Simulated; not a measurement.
# Sn3Gd, a composed functional: a self-consistent calculation at fixed positions

Program: an electronic-structure code (development build), plane waves with its own PAW datasets. The cell matches entry 1523859 of the Crystallography Open Database, at 1.046 times its volume per atom.

## Input

Lengths are in Å, energies in eV and positions fractional. Keys for the starting density, mixing and convergence are left out.

```yaml
crystal:
  lattice:
    - [4.74136549, 0.0, 0.0]
    - [0.0, 4.74136549, 0.0]
    - [0.0, 0.0, 4.74136549]
  atoms:
    - { symbol: Sn, position: [0.0, 0.5, 0.5], spin: 0.0 }
    - { symbol: Sn, position: [0.5, 0.0, 0.5], spin: 0.0 }
    - { symbol: Sn, position: [0.5, 0.5, 0.0], spin: 0.0 }
    - { symbol: Gd, position: [0.0, 0.0, 0.0], spin: 7.0 }
kpoints:
  mp_grid: { grid: [2, 2, 2], shift: [0, 0, 0] }
magnetization:
  spin_polarized: true
scf:
  occupations: { method: fermi_dirac }
hamiltonian:
  pseudopotentials: { kind: paw }
  xc:
    exchange: hjs_pbesol
    correlation: pbesol
    exx: { coeff: 0.327, omega: 0.163 }
basis:
  ecutwfc: 420
```

## Result

The hybrid ran on the mesh above. Its free energy and density were then corrected to a 4×4×4 mesh, by adding the change that a PBEsol run showed between the two meshes.

- Free energy: -27213.9889 eV per cell, -6803.4972 eV per atom (its zero depends on the PAW datasets)
- Valence electrons: 60
- k-points at the start of the run: 4
- Spin: collinear
- Total spin moment of the cell: about 7.0 μB

Electrons near each atom are the smooth valence density's integral over a sphere (radii in Å: Sn 1.40, Gd 1.40). The spheres may overlap, only waves up to 11 Å⁻¹ are summed, and the values aren't ionic charges. The spin moments are the program's own, from other spheres that don't overlap.

| Atom | Electrons | Spin moment, μB |
|---|---|---|
| Sn 1 | 12.19 | -0.08 |
| Sn 2 | 12.19 | -0.08 |
| Sn 3 | 12.19 | -0.08 |
| Gd 4 | 15.58 | 7.10 |

Long-wave Fourier components of the smooth valence density, as its integral over the cell times exp(-iG·r), in electrons:

| h k l | d, Å | Re | Im |
|---|---|---|---|
| 0 0 1 | 4.741 | 2.91 | 0.00 |
| 0 1 0 | 4.741 | 2.91 | 0.00 |
| 1 0 0 | 4.741 | 2.91 | 0.00 |
| 0 1 1 | 3.353 | 2.29 | 0.00 |
| 0 1 -1 | 3.353 | 2.29 | 0.00 |
| 1 0 1 | 3.353 | 2.29 | 0.00 |
| 1 0 -1 | 3.353 | 2.29 | 0.00 |
| 1 1 0 | 3.353 | 2.29 | 0.00 |
| 1 -1 0 | 3.353 | 2.29 | 0.00 |
| 1 1 1 | 2.737 | 31.8 | 0.00 |
| 1 1 -1 | 2.737 | 31.8 | 0.00 |
| 1 -1 1 | 2.737 | 31.8 | 0.00 |
| 1 -1 -1 | 2.737 | 31.8 | 0.00 |
| 0 0 2 | 2.371 | 27.3 | 0.00 |

This state isn't known to be the ground state.
